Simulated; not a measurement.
# HgRbO6Li6, r2SCAN: a self-consistent calculation at fixed positions

Program: an electronic-structure code (development build), plane waves with its own PAW datasets. The cell is a known structure type with other elements put in, at an estimated volume. It was generated, and needn't be a real material.

## Input

Lengths are in Å, energies in eV and positions fractional. Keys for the starting density, mixing and convergence are left out.

```yaml
crystal:
  lattice:
    - [4.224833, 2.439209, 2.441056]
    - [-4.224833, 2.439209, 2.441056]
    - [0.0, -4.878417, 2.441056]
  atoms:
    - { symbol: Hg, position: [0.0, 0.0, 0.0] }
    - { symbol: Rb, position: [0.5, 0.5, 0.5] }
    - { symbol: O, position: [0.2781, 0.9103, 0.2781] }
    - { symbol: O, position: [0.2781, 0.2781, 0.9103] }
    - { symbol: O, position: [0.9103, 0.2781, 0.2781] }
    - { symbol: O, position: [0.7219, 0.0897, 0.7219] }
    - { symbol: O, position: [0.0897, 0.7219, 0.7219] }
    - { symbol: O, position: [0.7219, 0.7219, 0.0897] }
    - { symbol: Li, position: [0.6549, 0.3451, 0.0] }
    - { symbol: Li, position: [0.0, 0.6549, 0.3451] }
    - { symbol: Li, position: [0.3451, 0.0, 0.6549] }
    - { symbol: Li, position: [0.3451, 0.6549, 0.0] }
    - { symbol: Li, position: [0.0, 0.3451, 0.6549] }
    - { symbol: Li, position: [0.6549, 0.0, 0.3451] }
kpoints:
  mp_grid: { grid: [4, 4, 4], shift: [0.5, 0.5, 0.5] }
magnetization:
  spin_polarized: false
scf:
  occupations: { method: fermi_dirac }
  lower_state_search: "off"
hamiltonian:
  pseudopotentials: { kind: paw }
  xc: r2scan
basis:
  ecutwfc: 500
```

## Result

- Free energy: -21752.6243 eV per cell, -1553.7589 eV per atom (its zero depends on the PAW datasets)
- Energy extrapolated to zero smearing: -21752.5605 eV per cell
- Valence electrons: 83
- k-points at the start of the run: 10
- Spin: not polarised

Electrons near each atom are the smooth valence density's integral over a sphere (radii in Å: Hg 1.40, Rb 1.40, O 0.95, Li 1.40). The spheres may overlap, only waves up to 11 Å⁻¹ are summed, and the values aren't ionic charges.

| Atom | Electrons |
|---|---|
| Hg 1 | 18.84 |
| Rb 2 | 7.50 |
| O 3 | 5.65 |
| O 4 | 5.65 |
| O 5 | 5.65 |
| O 6 | 5.65 |
| O 7 | 5.65 |
| O 8 | 5.65 |
| Li 9 | 3.73 |
| Li 10 | 3.73 |
| Li 11 | 3.73 |
| Li 12 | 3.73 |
| Li 13 | 3.73 |
| Li 14 | 3.73 |

Long-wave Fourier components of the smooth valence density, as its integral over the cell times exp(-iG·r), in electrons:

| h k l | d, Å | Re | Im |
|---|---|---|---|
| 0 0 1 | 5.176 | 14.9 | 0.00 |
| 0 1 0 | 5.176 | 14.9 | 0.00 |
| 1 0 0 | 5.176 | 14.9 | 0.00 |
| 0 1 -1 | 4.225 | 10.7 | 0.00 |
| 1 0 -1 | 4.225 | 10.7 | 0.00 |
| 1 -1 0 | 4.225 | 10.7 | 0.00 |
| 0 1 1 | 3.275 | 15.4 | 0.00 |
| 1 0 1 | 3.275 | 15.4 | 0.00 |
| 1 1 0 | 3.275 | 15.4 | 0.00 |
| 1 1 -1 | 3.273 | 19.9 | 0.00 |
| 1 -1 1 | 3.273 | 19.9 | 0.00 |
| 1 -1 -1 | 3.273 | 19.9 | 0.00 |
| 0 0 2 | 2.588 | 3.22 | 0.00 |
| 0 2 0 | 2.588 | 3.22 | 0.00 |

This state isn't known to be the ground state.
